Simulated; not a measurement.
# La2Ni2Mg4, a composed functional: a self-consistent calculation at fixed positions

Program: an electronic-structure code (development build), plane waves with its own PAW datasets. The cell matches entry 1532041 of the Crystallography Open Database, at 1.021 times its volume per atom.

## Input

Lengths are in Å, energies in eV and positions fractional. Keys for the starting density, mixing and convergence are left out.

```yaml
crystal:
  lattice:
    - [4.255665, 0.0, 0.0]
    - [2.127832, -5.186925, 0.0]
    - [0.0, 0.0, -8.417488]
  atoms:
    - { symbol: La, position: [0.44029, 0.11942, 0.75] }
    - { symbol: La, position: [0.55971, 0.88058, 0.25] }
    - { symbol: Ni, position: [0.72661, 0.54678, 0.75] }
    - { symbol: Ni, position: [0.27339, 0.45322, 0.25] }
    - { symbol: Mg, position: [0.1543, 0.6914, 0.9448] }
    - { symbol: Mg, position: [0.8457, 0.3086, 0.4448] }
    - { symbol: Mg, position: [0.8457, 0.3086, 0.0552] }
    - { symbol: Mg, position: [0.1543, 0.6914, 0.5552] }
kpoints:
  mp_grid: { grid: [5, 4, 2], shift: [0.0, 0.5, 0.0] }
magnetization:
  spin_polarized: false
scf:
  occupations: { method: fermi_dirac }
  lower_state_search: "off"
hamiltonian:
  pseudopotentials: { kind: paw }
  xc: { exchange: r2scan, correlation: pbesol }
basis:
  ecutwfc: 500
```

## Result

- Free energy: -31963.7571 eV per cell, -3995.4696 eV per atom (its zero depends on the PAW datasets)
- Energy extrapolated to zero smearing: -31963.6940 eV per cell
- Valence electrons: 98
- k-points at the start of the run: 20
- Spin: not polarised

Electrons near each atom are the smooth valence density's integral over a sphere (radii in Å: La 1.40, Ni 1.38, Mg 1.40). The spheres may overlap, only waves up to 11 Å⁻¹ are summed, and the values aren't ionic charges.

| Atom | Electrons |
|---|---|
| La 1 | 8.18 |
| La 2 | 8.18 |
| Ni 3 | 17.52 |
| Ni 4 | 17.52 |
| Mg 5 | 8.95 |
| Mg 6 | 8.95 |
| Mg 7 | 8.95 |
| Mg 8 | 8.95 |

Long-wave Fourier components of the smooth valence density, as its integral over the cell times exp(-iG·r), in electrons:

| h k l | d, Å | Re | Im |
|---|---|---|---|
| 0 1 0 | 5.187 | -32.9 | 0.00 |
| 0 1 1 | 4.416 | -10.7 | 0.00 |
| 0 1 -1 | 4.416 | 10.7 | 0.00 |
| 0 0 2 | 4.209 | -18.6 | 0.00 |
| 1 0 0 | 3.937 | 2.83 | 0.00 |
| 1 1 0 | 3.937 | 2.83 | 0.00 |
| 1 0 1 | 3.566 | -16.8 | 0.00 |
| 1 0 -1 | 3.566 | 16.8 | 0.00 |
| 1 1 1 | 3.566 | 16.8 | 0.00 |
| 1 1 -1 | 3.566 | -16.8 | 0.00 |
| 0 1 2 | 3.268 | 12.5 | 0.00 |
| 0 1 -2 | 3.268 | 12.5 | 0.00 |
| 1 0 2 | 2.875 | 22.9 | 0.00 |
| 1 0 -2 | 2.875 | 22.9 | 0.00 |

This state isn't known to be the ground state.
